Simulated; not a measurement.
# Ag4Ga4Se8, PBE: a self-consistent calculation at fixed positions

Program: an electronic-structure code (development build), plane waves with its own PAW datasets. The cell is a slab in vacuum. It was generated, and needn't be a real material.

## Input

Lengths are in Å, energies in eV and positions fractional. Keys for the starting density, mixing and convergence are left out.

```yaml
crystal:
  lattice:
    - [6.900046, 0.0, 0.0]
    - [2.60442, -5.399834, 0.0]
    - [0.0, 0.0, 18.674797]
  atoms:
    - { symbol: Ag, position: [0.22994, 0.870613, 0.165776] }
    - { symbol: Ag, position: [0.730151, 0.621223, 0.43857] }
    - { symbol: Ag, position: [0.685352, 0.193274, 0.109536] }
    - { symbol: Ag, position: [0.088588, 0.93524, 0.38713] }
    - { symbol: Ga, position: [0.055561, 0.493057, 0.016336] }
    - { symbol: Ga, position: [0.505587, 0.217049, 0.315154] }
    - { symbol: Ga, position: [0.871454, 0.527061, 0.22907] }
    - { symbol: Ga, position: [0.336569, 0.289223, 0.497725] }
    - { symbol: Se, position: [0.212502, 0.183538, 0.254222] }
    - { symbol: Se, position: [0.659602, 0.967016, 0.560712] }
    - { symbol: Se, position: [0.322654, 0.068451, 0.050305] }
    - { symbol: Se, position: [0.769284, 0.813426, 0.321685] }
    - { symbol: Se, position: [0.97279, 0.755469, 0.125411] }
    - { symbol: Se, position: [0.418942, 0.526982, 0.405791] }
    - { symbol: Se, position: [0.603979, 0.46024, 0.190099] }
    - { symbol: Se, position: [0.057519, 0.258766, 0.48637] }
kpoints:
  mp_grid: { grid: [3, 4, 1], shift: [0.0, 0.5, 0.0] }
magnetization:
  spin_polarized: false
scf:
  occupations: { method: fermi_dirac }
  lower_state_search: "off"
hamiltonian:
  pseudopotentials: { kind: paw }
  xc: pbe
basis:
  ecutwfc: 420
```

## Result

- Free energy: -89245.7628 eV per cell, -5577.8602 eV per atom (its zero depends on the PAW datasets)
- Energy extrapolated to zero smearing: -89245.6210 eV per cell
- Valence electrons: 256
- k-points at the start of the run: 6
- Spin: not polarised

Electrons near each atom are the smooth valence density's integral over a sphere (radii in Å: Ag 1.40, Ga 1.40, Se 1.40). The spheres may overlap, only waves up to 11 Å⁻¹ are summed, and the values aren't ionic charges.

| Atom | Electrons |
|---|---|
| Ag 1 | 18.23 |
| Ag 2 | 18.10 |
| Ag 3 | 18.37 |
| Ag 4 | 17.95 |
| Ga 5 | 11.72 |
| Ga 6 | 12.06 |
| Ga 7 | 12.35 |
| Ga 8 | 12.38 |
| Se 9 | 15.12 |
| Se 10 | 14.76 |
| Se 11 | 14.86 |
| Se 12 | 15.20 |
| Se 13 | 15.23 |
| Se 14 | 15.16 |
| Se 15 | 15.61 |
| Se 16 | 15.36 |

Long-wave Fourier components of the smooth valence density, as its integral over the cell times exp(-iG·r), in electrons:

| h k l | d, Å | Re | Im |
|---|---|---|---|
| 0 0 1 | 18.675 | -30.0 | -138 |
| 0 0 2 | 9.337 | 22.6 | -15.3 |
| 0 0 3 | 6.225 | -33.8 | -37.6 |
| 1 0 0 | 6.215 | 3.71 | 0.10 |
| 1 0 1 | 5.897 | 12.0 | -16.0 |
| 1 0 -1 | 5.897 | 12.5 | -8.05 |
| 1 1 0 | 5.400 | -23.4 | 1.32 |
| 0 1 0 | 5.400 | 7.71 | -10.1 |
| 1 1 1 | 5.187 | 5.57 | -5.36 |
| 1 1 -1 | 5.187 | 17.9 | 13.9 |
| 0 1 1 | 5.187 | 6.67 | 2.69 |
| 0 1 -1 | 5.187 | -0.06 | -1.17 |
| 1 0 2 | 5.174 | 9.62 | -10.8 |
| 1 0 -2 | 5.174 | -0.43 | -9.96 |

This state isn't known to be the ground state.
